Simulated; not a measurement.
# S5P2Tl2Se, r2SCAN +U: a self-consistent calculation at fixed positions

Program: an electronic-structure code (development build), plane waves with its own PAW datasets. The cell is a crystal's, with a point defect. It was generated, and needn't be a real material.

## Input

Lengths are in Å, energies in eV and positions fractional. Keys for the starting density, mixing and convergence are left out.

```yaml
crystal:
  lattice:
    - [1.4e-05, 6.993622, -0.0001]
    - [4.023153, -3.496868, 4.575438]
    - [4.02342, 3.496884, -4.575661]
  atoms:
    - { symbol: S, position: [0.510305, 0.314562, 0.294029] }
    - { symbol: S, position: [0.495829, 0.686748, 0.700652] }
    - { symbol: P, position: [0.36045, 0.368441, 0.654874] }
    - { symbol: P, position: [0.634702, 0.650102, 0.336818] }
    - { symbol: Tl, position: [0.002938, 0.741307, 0.730562] }
    - { symbol: Tl, position: [0.9933, 0.25921, 0.25985] }
    - { symbol: S, position: [0.46577, 0.223822, 0.767401] }
    - { symbol: S, position: [0.960174, 0.218434, 0.79776] }
    - { symbol: Se, position: [0.539098, 0.784618, 0.222659] }
    - { symbol: S, position: [0.02708, 0.773581, 0.215196] }
kpoints:
  mp_grid: { grid: [3, 3, 3], shift: [0.0, 0.0, 0.0] }
magnetization:
  spin_polarized: false
scf:
  occupations: { method: fermi_dirac, width: 0.0141 }
  lower_state_search: "off"
hamiltonian:
  pseudopotentials: { kind: paw }
  xc: r2scan
  hubbard:
    projectors: all-electron-ortho-atomic
    sites: [{ species: P, l: p, u_eff: 6.7 }]
total_charge: -1
basis:
  ecutwfc: 500
```

## Result

- Free energy: -34428.3111 eV per cell, -3442.8311 eV per atom (its zero depends on the PAW datasets)
- Energy extrapolated to zero smearing: -34428.3105 eV per cell
- Valence electrons: 83
- k-points at the start of the run: 14
- Spin: not polarised

Electrons near each atom are the smooth valence density's integral over a sphere (radii in Å: S 1.32, P 1.39, Tl 1.40, Se 1.40). The spheres may overlap, only waves up to 11 Å⁻¹ are summed, and the values aren't ionic charges.

| Atom | Electrons |
|---|---|
| S 1 | 5.61 |
| S 2 | 5.72 |
| P 3 | 5.57 |
| P 4 | 5.78 |
| Tl 5 | 11.14 |
| Tl 6 | 11.15 |
| S 7 | 5.45 |
| S 8 | 5.26 |
| Se 9 | 15.47 |
| S 10 | 5.29 |

Eigenvalues of the Hubbard occupation matrices (for one spin):

- P 3 3p: 0.44 0.48 0.52
- P 4 3p: 0.45 0.49 0.54

Long-wave Fourier components of the smooth valence density, as its integral over the cell times exp(-iG·r), in electrons:

| h k l | d, Å | Re | Im |
|---|---|---|---|
| 0 0 1 | 6.043 | -3.31 | -9.57 |
| 0 1 0 | 6.043 | -4.21 | 9.47 |
| 1 -1 1 | 5.557 | 17.2 | 2.47 |
| 1 0 0 | 5.557 | -1.99 | 3.15 |
| 1 0 1 | 5.279 | 10.6 | 9.45 |
| 1 -1 0 | 5.279 | 8.64 | 9.67 |
| 0 1 -1 | 4.575 | 1.17 | 2.77 |
| 0 1 1 | 4.023 | 6.12 | -1.23 |
| 2 -1 1 | 3.497 | 4.62 | 1.90 |
| 1 -1 2 | 3.458 | -0.79 | -8.18 |
| 1 0 -1 | 3.457 | -4.44 | -7.57 |
| 1 -2 1 | 3.457 | 3.14 | -8.02 |
| 1 1 0 | 3.457 | -2.32 | -7.53 |
| 1 0 2 | 3.259 | -2.83 | 0.21 |

This state isn't known to be the ground state.
